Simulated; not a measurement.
# Y2As2O8, r2SCAN: a self-consistent calculation at fixed positions

Program: an electronic-structure code (development build), plane waves with its own PAW datasets. The cell is disordered. It was generated, and needn't be a real material.

## Input

Lengths are in Å, energies in eV and positions fractional. Keys for the starting density, mixing and convergence are left out.

```yaml
crystal:
  lattice:
    - [5.838481, 0.92866, 0.82636]
    - [-0.22953, 5.468066, -0.248386]
    - [0.620341, -0.604018, 5.218825]
  atoms:
    - { symbol: "Y", position: [0.784877, 0.826622, 0.795482] }
    - { symbol: "Y", position: [0.365454, 0.802608, 0.428819] }
    - { symbol: As, position: [0.144558, 0.37779, 0.76823] }
    - { symbol: As, position: [0.13207, 0.050862, 0.064705] }
    - { symbol: O, position: [0.984061, 0.141821, 0.502748] }
    - { symbol: O, position: [0.185959, 0.439331, 0.175916] }
    - { symbol: O, position: [0.896254, 0.430656, 0.390941] }
    - { symbol: O, position: [0.697815, 0.459883, 0.068723] }
    - { symbol: O, position: [0.940934, 0.681486, 0.192483] }
    - { symbol: O, position: [0.369881, 0.278456, 0.360855] }
    - { symbol: O, position: [0.348001, 0.660736, 0.92081] }
    - { symbol: O, position: [0.767004, 0.040556, 0.296144] }
kpoints:
  mp_grid: { grid: [3, 4, 4], shift: [0.5, 0.0, 0.5] }
magnetization:
  spin_polarized: false
scf:
  occupations: { method: fermi_dirac, width: 0.0262 }
  lower_state_search: "off"
hamiltonian:
  pseudopotentials: { kind: paw }
  xc: r2scan
basis:
  ecutwfc: 500
```

## Result

- Free energy: -21975.4981 eV per cell, -1831.2915 eV per atom (its zero depends on the PAW datasets)
- Energy extrapolated to zero smearing: -21975.4898 eV per cell
- Valence electrons: 100
- k-points at the start of the run: 24
- Spin: not polarised

Electrons near each atom are the smooth valence density's integral over a sphere (radii in Å: Y 1.40, As 1.40, O 0.95). The spheres may overlap, only waves up to 11 Å⁻¹ are summed, and the values aren't ionic charges.

| Atom | Electrons |
|---|---|
| Y 1 | 8.60 |
| Y 2 | 8.57 |
| As 3 | 13.92 |
| As 4 | 13.91 |
| O 5 | 5.52 |
| O 6 | 5.45 |
| O 7 | 5.34 |
| O 8 | 5.36 |
| O 9 | 5.40 |
| O 10 | 5.43 |
| O 11 | 5.50 |
| O 12 | 5.41 |

Long-wave Fourier components of the smooth valence density, as the integral over the cell of the density times exp(-iG·r), in electrons:

| h k l | d, Å | Re | Im |
|---|---|---|---|
| 1 0 0 | 5.737 | 22.0 | -14.9 |
| 0 1 0 | 5.341 | -3.49 | -5.29 |
| 0 0 1 | 5.045 | 7.69 | -10.4 |
| 1 0 1 | 4.386 | 7.80 | -4.44 |
| 1 1 0 | 4.245 | -7.80 | -7.41 |
| 0 1 -1 | 4.088 | 0.58 | 9.35 |
| 1 -1 0 | 3.642 | 10.6 | 14.1 |
| 1 -1 1 | 3.482 | -3.23 | -2.93 |
| 1 0 -1 | 3.383 | 0.97 | -5.30 |
| 0 1 1 | 3.355 | -4.41 | -0.25 |
| 1 1 1 | 3.304 | 0.74 | -10.1 |
| 1 1 -1 | 3.195 | 4.33 | 6.41 |
| 2 0 0 | 2.868 | -12.2 | -0.74 |
| 2 0 1 | 2.823 | -0.84 | -21.3 |

This state isn't known to be the ground state.
